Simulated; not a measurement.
# Co, PBE: a self-consistent calculation at fixed positions

Program: an electronic-structure code (development build), plane waves with its own PAW datasets. The system is an isolated atom, molecule or cluster in a periodic box.

## Input

Lengths are in Å, energies in eV and positions fractional. Keys for the starting density, mixing and convergence are left out.

```yaml
crystal:
  lattice:
    - [9.506225, 0.0, 0.0]
    - [0.0, 8.666602, 0.0]
    - [0.0, 0.0, 7.737221]
  atoms:
    - { symbol: Co, position: [0.074, 0.030826, 0.232145] }
kpoints:
  mp_grid: { grid: [1, 1, 1], shift: [0.0, 0.0, 0.0] }
magnetization:
  spin_polarized: false
scf:
  occupations: { method: fermi_dirac }
  lower_state_search: "off"
hamiltonian:
  pseudopotentials: { kind: paw }
  xc: pbe
basis:
  ecutwfc: 420
```

## Result

- Free energy: -5119.7501 eV per cell, -5119.7501 eV per atom (its zero depends on the PAW datasets)
- Energy extrapolated to zero smearing: -5119.4240 eV per cell
- Valence electrons: 17
- k-points at the start of the run: 1
- Spin: not polarised

Electrons near each atom are the smooth valence density's integral over a sphere (radii in Å: Co 1.39). The spheres may overlap, only waves up to 11 Å⁻¹ are summed, and the values aren't ionic charges.

| Atom | Electrons |
|---|---|
| Co 1 | 15.76 |

Long-wave Fourier components of the smooth valence density, as its integral over the cell times exp(-iG·r), in electrons:

| h k l | d, Å | Re | Im |
|---|---|---|---|
| 1 0 0 | 9.506 | 14.6 | -7.33 |
| 0 1 0 | 8.667 | 15.9 | -3.12 |
| 0 0 1 | 7.737 | 1.79 | -15.9 |
| 1 1 0 | 6.404 | 12.4 | -9.58 |
| 1 -1 0 | 6.404 | 15.1 | -4.20 |
| 1 0 1 | 6.001 | -5.35 | -14.5 |
| 1 0 -1 | 6.001 | 8.45 | 13.0 |
| 0 1 1 | 5.772 | -1.25 | -15.3 |
| 0 1 -1 | 5.772 | 4.63 | 14.7 |
| 1 1 1 | 4.934 | -7.74 | -12.7 |
| 1 1 -1 | 4.934 | 10.4 | 10.7 |
| 1 -1 1 | 4.934 | -2.36 | -14.7 |
| 1 -1 -1 | 4.934 | 5.58 | 13.8 |
| 2 0 0 | 4.753 | 8.84 | -11.9 |

This state isn't known to be the ground state.
